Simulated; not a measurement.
# Cl6Si2, Hartree-Fock: a self-consistent calculation at fixed positions

Program: an electronic-structure code (development build), plane waves with its own PAW datasets. The cell is a known structure type with other elements put in, at an estimated volume. It was generated, and needn't be a real material.

## Input

Lengths are in Å, energies in eV and positions fractional. Keys for the starting density, mixing and convergence are left out.

```yaml
crystal:
  lattice:
    - [6.160425, 0.0, 0.0]
    - [-3.080213, 5.335087, 0.0]
    - [0.0, 0.0, 6.565253]
  atoms:
    - { symbol: Cl, position: [0.03, 0.37, 0.25] }
    - { symbol: Cl, position: [0.66, 0.03, 0.75] }
    - { symbol: Cl, position: [0.63, 0.66, 0.25] }
    - { symbol: Cl, position: [0.97, 0.63, 0.75] }
    - { symbol: Cl, position: [0.34, 0.97, 0.25] }
    - { symbol: Cl, position: [0.37, 0.34, 0.75] }
    - { symbol: Si, position: [0.3333, 0.6667, 0.25] }
    - { symbol: Si, position: [0.6666, 0.3333, 0.75] }
kpoints:
  mp_grid: { grid: [2, 2, 2], shift: [0, 0, 0] }
magnetization:
  spin_polarized: false
scf:
  occupations: { method: fermi_dirac }
hamiltonian:
  pseudopotentials: { kind: paw }
  xc: hf
basis:
  ecutwfc: 420
```

## Result

The hybrid ran on the mesh above. Its free energy and density were then corrected to a 4×4×3 mesh, by adding the change that a PBE run showed between the two meshes.

- Free energy: -7636.7498 eV per cell, -954.5937 eV per atom (its zero depends on the PAW datasets)
- Valence electrons: 50
- k-points at the start of the run: 8
- Spin: not polarised

Electrons near each atom are the smooth valence density's integral over a sphere (radii in Å: Cl 1.28, Si 1.40). The spheres may overlap, only waves up to 11 Å⁻¹ are summed, and the values aren't ionic charges.

| Atom | Electrons |
|---|---|
| Cl 1 | 6.52 |
| Cl 2 | 6.44 |
| Cl 3 | 6.52 |
| Cl 4 | 6.44 |
| Cl 5 | 6.52 |
| Cl 6 | 6.44 |
| Si 7 | 5.46 |
| Si 8 | 5.10 |

Long-wave Fourier components of the smooth valence density, as its integral over the cell times exp(-iG·r), in electrons:

| h k l | d, Å | Re | Im |
|---|---|---|---|
| 0 0 1 | 6.565 | 0.00 | -0.63 |
| 0 1 0 | 5.335 | -5.19 | 0.33 |
| 1 -1 0 | 5.335 | -5.19 | 0.33 |
| 1 0 0 | 5.335 | -5.19 | -0.33 |
| 0 1 1 | 4.140 | 6.21 | 0.08 |
| 0 1 -1 | 4.140 | -6.21 | -0.08 |
| 1 -1 1 | 4.140 | 6.21 | 0.08 |
| 1 -1 -1 | 4.140 | -6.21 | -0.08 |
| 1 0 1 | 4.140 | -6.21 | 0.08 |
| 1 0 -1 | 4.140 | 6.21 | -0.08 |
| 0 0 2 | 3.283 | -25.5 | 0.00 |
| 1 -2 0 | 3.080 | -8.20 | -0.24 |
| 1 1 0 | 3.080 | -8.20 | -0.24 |
| 2 -1 0 | 3.080 | -8.20 | 0.24 |

This state isn't known to be the ground state.
